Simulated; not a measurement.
# Ba2Sb4, BLYP: a self-consistent calculation at fixed positions

Program: an electronic-structure code (development build), plane waves with its own PAW datasets. The cell is a slab in vacuum. It was generated, and needn't be a real material.

## Input

Lengths are in Å, energies in eV and positions fractional. Keys for the starting density, mixing and convergence are left out.

```yaml
crystal:
  lattice:
    - [4.418165, 0.0, 0.0]
    - [-0.077467, 9.424893, 0.0]
    - [0.0, 0.0, 14.480359]
  atoms:
    - { symbol: Ba, position: [0.241702, 0.237978, 0.183997] }
    - { symbol: Ba, position: [0.710554, 0.635484, 0.20942] }
    - { symbol: Sb, position: [0.214325, 0.935809, 0.304351] }
    - { symbol: Sb, position: [0.801858, 0.950624, 0.108302] }
    - { symbol: Sb, position: [0.214782, 0.577422, 0.050734] }
    - { symbol: Sb, position: [0.664391, 0.395597, 0.036573] }
kpoints:
  mp_grid: { grid: [4, 2, 1], shift: [0.5, 0.5, 0.0] }
magnetization:
  spin_polarized: false
scf:
  occupations: { method: fermi_dirac, width: 0.0381 }
  lower_state_search: "off"
hamiltonian:
  pseudopotentials: { kind: paw }
  xc: blyp
basis:
  ecutwfc: 420
```

## Result

- Free energy: -37942.2670 eV per cell, -6323.7112 eV per atom (its zero depends on the PAW datasets)
- Energy extrapolated to zero smearing: -37942.2485 eV per cell
- Valence electrons: 80
- k-points at the start of the run: 4
- Spin: not polarised

Electrons near each atom are the smooth valence density's integral over a sphere (radii in Å: Ba 1.40, Sb 1.40). The spheres may overlap, only waves up to 11 Å⁻¹ are summed, and the values aren't ionic charges.

| Atom | Electrons |
|---|---|
| Ba 1 | 7.40 |
| Ba 2 | 7.43 |
| Sb 3 | 12.96 |
| Sb 4 | 12.97 |
| Sb 5 | 13.21 |
| Sb 6 | 13.21 |

Long-wave Fourier components of the smooth valence density, as the integral over the cell of the density times exp(-iG·r), in electrons:

| h k l | d, Å | Re | Im |
|---|---|---|---|
| 0 0 1 | 14.480 | 40.8 | -48.4 |
| 0 1 0 | 9.425 | -2.11 | 5.81 |
| 0 1 1 | 7.899 | -11.0 | -11.7 |
| 0 1 -1 | 7.899 | -23.9 | 6.96 |
| 0 0 2 | 7.240 | 2.91 | -28.6 |
| 0 1 2 | 5.742 | -22.9 | 3.58 |
| 0 1 -2 | 5.742 | -19.1 | -14.0 |
| 0 0 3 | 4.827 | 10.1 | -15.2 |
| 0 2 0 | 4.712 | 20.5 | 9.89 |
| 0 2 1 | 4.481 | 16.2 | -7.60 |
| 0 2 -1 | 4.481 | 6.08 | 12.6 |
| 1 0 0 | 4.418 | 1.77 | -1.85 |
| 0 1 3 | 4.296 | -6.83 | 9.68 |
| 0 1 -3 | 4.296 | -5.54 | -4.82 |

This state isn't known to be the ground state.
